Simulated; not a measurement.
# Cr2Ca2F12, PBE +U: a self-consistent calculation at fixed positions

Program: an electronic-structure code (development build), plane waves with its own PAW datasets. The cell matches entry 1525280 of the Crystallography Open Database, at 0.976 times its volume per atom.

## Input

Lengths are in Å, energies in eV and positions fractional. Keys for the starting density, mixing and convergence are left out.

```yaml
crystal:
  lattice:
    - [0.0, 3.05589019, 9.35923282]
    - [5.29295885, 0.0, 0.0]
    - [0.0, -3.05589019, 4.67961641]
  atoms:
    - { symbol: Cr, position: [0.0, 0.0, 0.0] }
    - { symbol: Cr, position: [0.5, 0.5, 0.0] }
    - { symbol: Ca, position: [0.0, 0.5, 0.5] }
    - { symbol: Ca, position: [0.5, 0.0, 0.5] }
    - { symbol: F, position: [0.425, 0.795, 0.925] }
    - { symbol: F, position: [0.925, 0.295, 0.925] }
    - { symbol: F, position: [0.0725, 0.8525, 0.63] }
    - { symbol: F, position: [0.5725, 0.3525, 0.63] }
    - { symbol: F, position: [0.2775, 0.3525, 0.22] }
    - { symbol: F, position: [0.7775, 0.8525, 0.22] }
    - { symbol: F, position: [0.075, 0.705, 0.075] }
    - { symbol: F, position: [0.575, 0.205, 0.075] }
    - { symbol: F, position: [0.4275, 0.6475, 0.37] }
    - { symbol: F, position: [0.9275, 0.1475, 0.37] }
    - { symbol: F, position: [0.2225, 0.1475, 0.78] }
    - { symbol: F, position: [0.7225, 0.6475, 0.78] }
kpoints:
  mp_grid: { grid: [3, 4, 4], shift: [0.0, 0.0, 0.0] }
magnetization:
  spin_polarized: true
scf:
  occupations: { method: fermi_dirac, width: 0.1372 }
hamiltonian:
  pseudopotentials: { kind: paw }
  xc: pbe
  hubbard:
    projectors: all-electron-ortho-atomic
    sites: [{ species: Cr, l: d, u_eff: 4.67 }]
basis:
  ecutwfc: 420
```

## Result

- Free energy: -20097.5219 eV per cell, -1256.0951 eV per atom (its zero depends on the PAW datasets)
- Energy extrapolated to zero smearing: -20097.5160 eV per cell
- Valence electrons: 132
- k-points at the start of the run: 26
- Spin: collinear
- Total spin moment of the cell: about 4.0 μB

Electrons near each atom are the smooth valence density's integral over a sphere (radii in Å: Cr 1.40, Ca 1.40, F 0.96). The spheres may overlap, only waves up to 11 Å⁻¹ are summed, and the values aren't ionic charges. The spin moments are the program's own, from other spheres that don't overlap.

| Atom | Electrons | Spin moment, μB |
|---|---|---|
| Cr 1 | 14.39 | 1.76 |
| Cr 2 | 14.39 | 1.76 |
| Ca 3 | 8.52 | 0.00 |
| Ca 4 | 8.52 | 0.00 |
| F 5 | 6.71 | -0.02 |
| F 6 | 6.71 | -0.02 |
| F 7 | 6.71 | -0.02 |
| F 8 | 6.71 | -0.02 |
| F 9 | 6.71 | -0.02 |
| F 10 | 6.71 | -0.02 |
| F 11 | 6.71 | -0.02 |
| F 12 | 6.71 | -0.02 |
| F 13 | 6.71 | -0.02 |
| F 14 | 6.71 | -0.02 |
| F 15 | 6.71 | -0.02 |
| F 16 | 6.71 | -0.02 |

Long-wave Fourier components of the smooth valence density, as its integral over the cell times exp(-iG·r), in electrons:

| h k l | d, Å | Re | Im |
|---|---|---|---|
| 2 0 1 | 4.680 | 19.6 | 0.00 |
| 1 1 0 | 4.357 | 17.4 | 0.00 |
| 1 -1 0 | 4.357 | 17.4 | 0.00 |
| 0 0 1 | 4.357 | 17.4 | 0.00 |
| 1 1 1 | 3.838 | 40.1 | 0.00 |
| 1 -1 1 | 3.838 | 40.1 | 0.00 |
| 2 0 0 | 3.838 | 40.1 | 0.00 |
| 3 1 1 | 2.787 | 25.0 | 0.00 |
| 3 -1 1 | 2.787 | 25.0 | 0.00 |
| 2 0 2 | 2.787 | 25.0 | 0.00 |
| 0 2 0 | 2.647 | -1.78 | 0.00 |
| 1 1 -1 | 2.647 | -1.78 | 0.00 |
| 1 -1 -1 | 2.647 | -1.78 | 0.00 |
| 3 1 2 | 2.394 | 0.41 | 0.00 |

This state isn't known to be the ground state.
